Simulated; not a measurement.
# Co4C2, RPBE: a self-consistent calculation at fixed positions

Program: an electronic-structure code (development build), plane waves with its own PAW datasets. The cell is strained, with displaced atoms. It was generated, and needn't be a real material.

## Input

Lengths are in Å, energies in eV and positions fractional. Keys for the starting density, mixing and convergence are left out.

```yaml
crystal:
  lattice:
    - [2.939179, -0.002242, 0.018777]
    - [-0.003441, 4.524856, -0.00473]
    - [0.02833, -0.00465, 4.398362]
  atoms:
    - { symbol: Co, position: [0.995481, 0.328319, 0.241837] }
    - { symbol: Co, position: [0.46561, 0.171156, 0.753012] }
    - { symbol: Co, position: [0.985685, 0.639159, 0.75408] }
    - { symbol: Co, position: [0.47865, 0.854237, 0.230766] }
    - { symbol: C, position: [0.982104, 0.035753, 0.986724] }
    - { symbol: C, position: [0.488932, 0.512113, 0.474116] }
kpoints:
  mp_grid: { grid: [6, 4, 4], shift: [0.5, 0.5, 0.5] }
magnetization:
  spin_polarized: false
scf:
  occupations: { method: fermi_dirac, width: 0.0327 }
  lower_state_search: "off"
hamiltonian:
  pseudopotentials: { kind: paw }
  xc: rpbe
basis:
  ecutwfc: 420
```

## Result

- Free energy: -21027.1379 eV per cell, -3504.5230 eV per atom (its zero depends on the PAW datasets)
- Energy extrapolated to zero smearing: -21027.1265 eV per cell
- Valence electrons: 76
- k-points at the start of the run: 48
- Spin: not polarised

Electrons near each atom are the smooth valence density's integral over a sphere (radii in Å: Co 1.39, C 1.06). The spheres may overlap, only waves up to 11 Å⁻¹ are summed, and the values aren't ionic charges.

| Atom | Electrons |
|---|---|
| Co 1 | 17.57 |
| Co 2 | 17.40 |
| Co 3 | 17.03 |
| Co 4 | 17.22 |
| C 5 | 4.22 |
| C 6 | 3.98 |

Long-wave Fourier components of the smooth valence density, as its integral over the cell times exp(-iG·r), in electrons:

| h k l | d, Å | Re | Im |
|---|---|---|---|
| 0 1 0 | 4.525 | -0.50 | -3.42 |
| 0 0 1 | 4.398 | 3.20 | -0.13 |
| 0 1 -1 | 3.157 | 4.93 | 3.22 |
| 0 1 1 | 3.151 | 5.58 | -3.34 |
| 1 0 0 | 2.939 | 0.34 | -2.79 |
| 1 -1 0 | 2.466 | -19.5 | -1.48 |
| 1 1 0 | 2.463 | -22.2 | -3.58 |
| 1 0 1 | 2.458 | 3.03 | 0.61 |
| 1 0 -1 | 2.429 | 2.57 | -0.34 |
| 0 2 0 | 2.262 | -13.3 | -1.17 |
| 0 0 2 | 2.199 | -38.1 | -1.91 |
| 1 -1 1 | 2.162 | 32.8 | 4.71 |
| 1 1 1 | 2.158 | -33.9 | -5.78 |
| 1 -1 -1 | 2.140 | -35.2 | -2.28 |

This state isn't known to be the ground state.
